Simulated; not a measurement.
# Ba3SGe2Ga2N2, r2SCAN: a self-consistent calculation at fixed positions

Program: an electronic-structure code (development build), plane waves with its own PAW datasets. The cell is a crystal's, with a point defect. It was generated, and needn't be a real material.

## Input

Lengths are in Å, energies in eV and positions fractional. Keys for the starting density, mixing and convergence are left out.

```yaml
crystal:
  lattice:
    - [7.246732, 0.04764, -0.081605]
    - [0.027668, 4.267113, 0.026819]
    - [-3.110623, 0.036346, 8.868138]
  atoms:
    - { symbol: Ba, position: [0.798409, 0.231025, 0.042353] }
    - { symbol: S, position: [0.206613, 0.742366, 0.962945] }
    - { symbol: Ba, position: [0.806154, 0.245316, 0.621083] }
    - { symbol: Ba, position: [0.187447, 0.74634, 0.383923] }
    - { symbol: Ge, position: [0.344532, 0.25468, 0.707786] }
    - { symbol: Ge, position: [0.659104, 0.743146, 0.299348] }
    - { symbol: Ga, position: [0.469819, 0.258163, 0.239633] }
    - { symbol: Ga, position: [0.536281, 0.73777, 0.753337] }
    - { symbol: "N", position: [0.178294, 0.25424, 0.169737] }
    - { symbol: "N", position: [0.82059, 0.760689, 0.822726] }
kpoints:
  mp_grid: { grid: [3, 4, 2], shift: [0.0, 0.5, 0.5] }
magnetization:
  spin_polarized: false
scf:
  occupations: { method: cold, width: 0.1503 }
  lower_state_search: "off"
hamiltonian:
  pseudopotentials: { kind: paw }
  xc: r2scan
total_charge: 1
basis:
  ecutwfc: 500
```

## Result

- Free energy: -35762.8310 eV per cell, -3576.2831 eV per atom (its zero depends on the PAW datasets)
- Energy extrapolated to zero smearing: -35762.8208 eV per cell
- Valence electrons: 99
- k-points at the start of the run: 12
- Spin: not polarised

Electrons near each atom are the smooth valence density's integral over a sphere (radii in Å: Ba 1.40, S 1.32, Ge 1.40, Ga 1.40, N 1.02). The spheres may overlap, only waves up to 11 Å⁻¹ are summed, and the values aren't ionic charges.

| Atom | Electrons |
|---|---|
| Ba 1 | 7.33 |
| S 2 | 4.73 |
| Ba 3 | 7.32 |
| Ba 4 | 7.32 |
| Ge 5 | 12.76 |
| Ge 6 | 12.86 |
| Ga 7 | 12.12 |
| Ga 8 | 12.23 |
| N 9 | 4.54 |
| N 10 | 4.58 |

Long-wave Fourier components of the smooth valence density, as its integral over the cell times exp(-iG·r), in electrons:

| h k l | d, Å | Re | Im |
|---|---|---|---|
| 0 0 1 | 8.832 | -0.88 | -0.48 |
| 1 0 0 | 6.811 | -24.0 | 3.20 |
| 1 0 -1 | 6.591 | 2.95 | 2.12 |
| 1 0 1 | 4.676 | 6.47 | 0.39 |
| 1 0 -2 | 4.467 | 34.4 | 0.16 |
| 0 0 2 | 4.416 | -36.3 | -1.30 |
| 0 1 0 | 4.267 | -1.51 | -1.55 |
| 0 1 1 | 3.861 | -1.17 | -2.35 |
| 0 1 -1 | 3.823 | 2.51 | -2.74 |
| 1 1 0 | 3.643 | -11.0 | 0.89 |
| 2 0 -1 | 3.619 | 18.9 | 1.46 |
| 1 1 -1 | 3.592 | -3.52 | 0.95 |
| 1 -1 0 | 3.589 | 14.9 | 1.16 |
| 1 -1 -1 | 3.571 | 4.49 | -0.25 |

This state isn't known to be the ground state.
